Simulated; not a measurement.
# AgCl, PBE with spin-orbit coupling: a self-consistent calculation at fixed positions

Program: an electronic-structure code (development build), plane waves with its own PAW datasets. The cell is a known structure type with other elements put in, then strained and with its atoms displaced. It was generated, and needn't be a real material.

## Input

Lengths are in Å, energies in eV and positions fractional. Keys for the starting density, mixing and convergence are left out.

```yaml
crystal:
  lattice:
    - [-0.088582, 2.810087, 2.962657]
    - [2.842888, -0.03583, 2.909906]
    - [2.756499, 2.670947, 0.050558]
  atoms:
    - { symbol: Ag, position: [0.008021, 0.959678, 0.027267] }
    - { symbol: Cl, position: [0.282561, 0.240545, 0.262126] }
kpoints:
  mp_grid: { grid: [5, 5, 6], shift: [0.5, 0.0, 0.0] }
magnetization:
  noncollinear: true
  spin_orbit: true
scf:
  occupations: { method: fermi_dirac, width: 0.0259 }
hamiltonian:
  pseudopotentials: { kind: paw_fr }
  xc: pbe
basis:
  ecutwfc: 420
```

## Result

- Free energy: -8673.0365 eV per cell, -4336.5183 eV per atom (its zero depends on the PAW datasets)
- Energy extrapolated to zero smearing: -8673.0365 eV per cell
- Valence electrons: 26
- k-points at the start of the run: 76
- Spin: spinor wavefunctions, with every site's spin moment under 0.01 μB

Electrons near each atom are the smooth valence density's integral over a sphere (radii in Å: Ag 1.40, Cl 1.28). The spheres may overlap, only waves up to 11 Å⁻¹ are summed, and the values aren't ionic charges.

| Atom | Electrons |
|---|---|
| Ag 1 | 18.13 |
| Cl 2 | 6.36 |

Long-wave Fourier components of the smooth valence density, as its integral over the cell times exp(-iG·r), in electrons:

| h k l | d, Å | Re | Im |
|---|---|---|---|
| 1 0 0 | 3.384 | 12.8 | -4.68 |
| 0 1 0 | 3.301 | 13.3 | -0.57 |
| 1 1 1 | 3.241 | 14.2 | 4.20 |
| 0 0 1 | 3.165 | 12.7 | -5.98 |
| 1 1 0 | 2.909 | 8.82 | 2.99 |
| 0 1 1 | 2.840 | 8.91 | 1.06 |
| 1 0 1 | 2.753 | 8.65 | -1.76 |
| 1 -1 0 | 2.041 | 9.73 | -2.99 |
| 2 1 1 | 2.037 | 9.99 | -0.76 |
| 1 2 1 | 2.033 | 9.73 | 2.20 |
| 1 0 -1 | 2.031 | 10.0 | 0.86 |
| 0 1 -1 | 1.964 | 8.79 | 3.58 |
| 1 1 2 | 1.918 | 8.99 | -1.45 |
| 2 1 0 | 1.770 | 7.20 | 1.85 |

This state isn't known to be the ground state.
